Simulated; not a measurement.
# Nb2Pd4, r2SCAN: a self-consistent calculation at fixed positions

Program: an electronic-structure code (development build), plane waves with its own PAW datasets. The cell is a known structure type with other elements put in, at an estimated volume. It was generated, and needn't be a real material.

## Input

Lengths are in Å, energies in eV and positions fractional. Keys for the starting density, mixing and convergence are left out.

```yaml
crystal:
  lattice:
    - [0.0, 4.64141639, 0.0]
    - [4.07542538, -2.3207077, 0.0]
    - [0.0, 0.0, -4.60164621]
  atoms:
    - { symbol: Nb, position: [0.22, 0.0, 0.75] }
    - { symbol: Nb, position: [0.78, 0.0, 0.25] }
    - { symbol: Pd, position: [0.887, 0.334, 0.75] }
    - { symbol: Pd, position: [0.113, 0.666, 0.25] }
    - { symbol: Pd, position: [0.447, 0.334, 0.25] }
    - { symbol: Pd, position: [0.553, 0.666, 0.75] }
kpoints:
  mp_grid: { grid: [5, 5, 4], shift: [0.0, 0.0, 0.0] }
magnetization:
  spin_polarized: false
scf:
  occupations: { method: fermi_dirac }
  lower_state_search: "off"
hamiltonian:
  pseudopotentials: { kind: paw }
  xc: r2scan
basis:
  ecutwfc: 500
```

## Result

- Free energy: -37072.1001 eV per cell, -6178.6834 eV per atom (its zero depends on the PAW datasets)
- Energy extrapolated to zero smearing: -37072.0286 eV per cell
- Valence electrons: 98
- k-points at the start of the run: 27
- Spin: not polarised

Electrons near each atom are the smooth valence density's integral over a sphere (radii in Å: Nb 1.40, Pd 1.40). The spheres may overlap, only waves up to 11 Å⁻¹ are summed, and the values aren't ionic charges.

| Atom | Electrons |
|---|---|
| Nb 1 | 11.46 |
| Nb 2 | 11.46 |
| Pd 3 | 17.72 |
| Pd 4 | 17.72 |
| Pd 5 | 17.72 |
| Pd 6 | 17.72 |

Long-wave Fourier components of the smooth valence density, as its integral over the cell times exp(-iG·r), in electrons:

| h k l | d, Å | Re | Im |
|---|---|---|---|
| 0 1 0 | 4.075 | -10.6 | 0.00 |
| 1 0 0 | 4.033 | -1.93 | 0.00 |
| 1 -1 0 | 4.033 | -1.93 | 0.00 |
| 1 0 1 | 3.033 | -9.66 | 0.00 |
| 1 0 -1 | 3.033 | 9.66 | 0.00 |
| 1 -1 1 | 3.033 | -9.66 | 0.00 |
| 1 -1 -1 | 3.033 | 9.66 | 0.00 |
| 1 1 0 | 2.345 | 8.62 | 0.00 |
| 1 -2 0 | 2.345 | 8.62 | 0.00 |
| 2 -1 0 | 2.321 | -42.5 | 0.00 |
| 0 0 2 | 2.301 | -45.2 | 0.00 |
| 1 -2 1 | 2.089 | 38.7 | 0.00 |
| 1 -2 -1 | 2.089 | -38.7 | 0.00 |
| 1 1 1 | 2.089 | 38.7 | 0.00 |

This state isn't known to be the ground state.
